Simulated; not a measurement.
# V4Zr2, r2SCAN: a self-consistent calculation at fixed positions

Program: an electronic-structure code (development build), plane waves with its own PAW datasets. The cell is a known structure type with other elements put in, then strained and with its atoms displaced. It was generated, and needn't be a real material.

## Input

Lengths are in Å, energies in eV and positions fractional. Keys for the starting density, mixing and convergence are left out.

```yaml
crystal:
  lattice:
    - [3.642332, 0.116551, 0.041938]
    - [0.116551, 3.678167, -0.015705]
    - [0.081856, -0.030654, 7.094914]
  atoms:
    - { symbol: V, position: [0.99464, 0.008683, 0.003339] }
    - { symbol: V, position: [0.495944, 0.494669, 0.999307] }
    - { symbol: Zr, position: [0.483652, 0.995737, 0.63569] }
    - { symbol: Zr, position: [0.004527, 0.499515, 0.360341] }
    - { symbol: V, position: [0.495389, 0.996727, 0.25454] }
    - { symbol: V, position: [0.997356, 0.491702, 0.743195] }
kpoints:
  mp_grid: { grid: [5, 5, 3], shift: [0.0, 0.5, 0.0] }
magnetization:
  spin_polarized: false
scf:
  occupations: { method: gaussian, width: 0.0475 }
  lower_state_search: "off"
hamiltonian:
  pseudopotentials: { kind: paw }
  xc: r2scan
basis:
  ecutwfc: 500
```

## Result

- Free energy: -20056.1343 eV per cell, -3342.6891 eV per atom (its zero depends on the PAW datasets)
- Energy extrapolated to zero smearing: -20056.1297 eV per cell
- Valence electrons: 76
- k-points at the start of the run: 38
- Spin: not polarised

Electrons near each atom are the smooth valence density's integral over a sphere (radii in Å: V 1.40, Zr 1.40). The spheres may overlap, only waves up to 11 Å⁻¹ are summed, and the values aren't ionic charges.

| Atom | Electrons |
|---|---|
| V 1 | 12.50 |
| V 2 | 12.50 |
| Zr 3 | 10.29 |
| Zr 4 | 10.30 |
| V 5 | 12.64 |
| V 6 | 12.60 |

Long-wave Fourier components of the smooth valence density, as its integral over the cell times exp(-iG·r), in electrons:

| h k l | d, Å | Re | Im |
|---|---|---|---|
| 0 0 1 | 7.093 | 9.41 | -0.37 |
| 0 1 0 | 3.672 | 0.00 | -0.98 |
| 1 0 0 | 3.636 | 0.04 | -0.99 |
| 0 0 2 | 3.547 | -2.27 | -0.64 |
| 0 1 -1 | 3.274 | -0.50 | 7.13 |
| 1 0 1 | 3.267 | -0.06 | 8.21 |
| 0 1 1 | 3.248 | 0.49 | -8.89 |
| 1 0 -1 | 3.205 | 0.01 | -6.93 |
| 1 1 0 | 2.670 | -10.2 | -1.15 |
| 1 0 2 | 2.569 | -0.56 | 8.43 |
| 0 1 -2 | 2.564 | 0.11 | 8.48 |
| 0 1 2 | 2.539 | 0.28 | -9.20 |
| 1 0 -2 | 2.510 | 0.09 | -7.63 |
| 1 1 1 | 2.508 | 21.5 | 0.62 |

This state isn't known to be the ground state.
